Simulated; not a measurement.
# PrCu5, PBEsol with spin-orbit coupling: a self-consistent calculation at fixed positions

Program: an electronic-structure code (development build), plane waves with its own PAW datasets. The cell is a known structure type with other elements put in, at an estimated volume. It was generated, and needn't be a real material.

## Input

Lengths are in Å, energies in eV and positions fractional. Keys for the starting density, mixing and convergence are left out.

```yaml
crystal:
  lattice:
    - [0.0, 3.58268999, 3.58268999]
    - [3.58268999, 0.0, 3.58268999]
    - [3.58268999, 3.58268999, 0.0]
  atoms:
    - { symbol: Pr, position: [0.0, 0.0, 0.0], spin: 2, spin_axis: [-0.45242, -0.69479, 0.55909] }
    - { symbol: Cu, position: [0.25, 0.25, 0.25], spin: 1, spin_axis: [-0.45242, -0.69479, 0.55909] }
    - { symbol: Cu, position: [0.625, 0.625, 0.625], spin: 1, spin_axis: [-0.45242, -0.69479, 0.55909] }
    - { symbol: Cu, position: [0.125, 0.625, 0.625], spin: 1, spin_axis: [-0.45242, -0.69479, 0.55909] }
    - { symbol: Cu, position: [0.625, 0.625, 0.125], spin: 1, spin_axis: [-0.45242, -0.69479, 0.55909] }
    - { symbol: Cu, position: [0.625, 0.125, 0.625], spin: 1, spin_axis: [-0.45242, -0.69479, 0.55909] }
kpoints:
  mp_grid: { grid: [4, 4, 4], shift: [0.0, 0.0, 0.0] }
magnetization:
  noncollinear: true
  spin_orbit: true
scf:
  occupations: { method: gaussian, width: 0.0119 }
hamiltonian:
  pseudopotentials: { kind: paw_fr }
  xc: pbesol
basis:
  ecutwfc: 420
```

## Result

- Free energy: -39793.7906 eV per cell, -6632.2984 eV per atom (its zero depends on the PAW datasets)
- Energy extrapolated to zero smearing: -39793.7901 eV per cell
- Valence electrons: 108
- k-points at the start of the run: 64
- Spin: spinor wavefunctions
- Total spin moment of the cell: about (-0.8, -0.8, 0.8) μB

Electrons near each atom are the smooth valence density's integral over a sphere (radii in Å: Pr 1.40, Cu 1.40). The spheres may overlap, only waves up to 11 Å⁻¹ are summed, and the values aren't ionic charges. The spin moments are the program's own, under a smooth weight round each atom that overlaps its neighbours', so an atom can show some of a neighbour's spin and they needn't add up to the total.

| Atom | Electrons | Spin moment (x, y, z), μB |
|---|---|---|
| Pr 1 | 10.51 | -0.89, -0.88, 0.88 |
| Cu 2 | 18.29 | 0.01, 0.01, -0.01 |
| Cu 3 | 18.69 | 0.01, 0.01, -0.01 |
| Cu 4 | 18.69 | 0.01, 0.01, -0.01 |
| Cu 5 | 18.68 | 0.02, 0.01, -0.01 |
| Cu 6 | 18.69 | 0.01, 0.01, -0.01 |

Long-wave Fourier components of the smooth valence density, as the integral over the cell of the density times exp(-iG·r), in electrons:

| h k l | d, Å | Re | Im |
|---|---|---|---|
| 0 0 1 | 4.137 | -15.1 | 6.76 |
| 0 1 0 | 4.137 | -15.1 | 6.76 |
| 1 0 0 | 4.137 | -15.1 | 6.76 |
| 1 1 1 | 4.137 | -15.1 | -6.76 |
| 0 1 1 | 3.583 | -8.68 | 0.00 |
| 1 0 1 | 3.583 | -8.68 | 0.00 |
| 1 1 0 | 3.583 | -8.68 | 0.00 |
| 0 1 -1 | 2.533 | 17.5 | 0.00 |
| 1 0 -1 | 2.533 | 17.5 | 0.00 |
| 1 1 2 | 2.533 | 17.5 | 0.00 |
| 1 2 1 | 2.533 | 17.5 | 0.00 |
| 1 -1 0 | 2.533 | 17.5 | 0.00 |
| 2 1 1 | 2.533 | 17.5 | 0.00 |
| 0 1 2 | 2.160 | 20.0 | 29.0 |

This state isn't known to be the ground state. An open f shell has many self-consistent states, and a run often ends in a higher one.
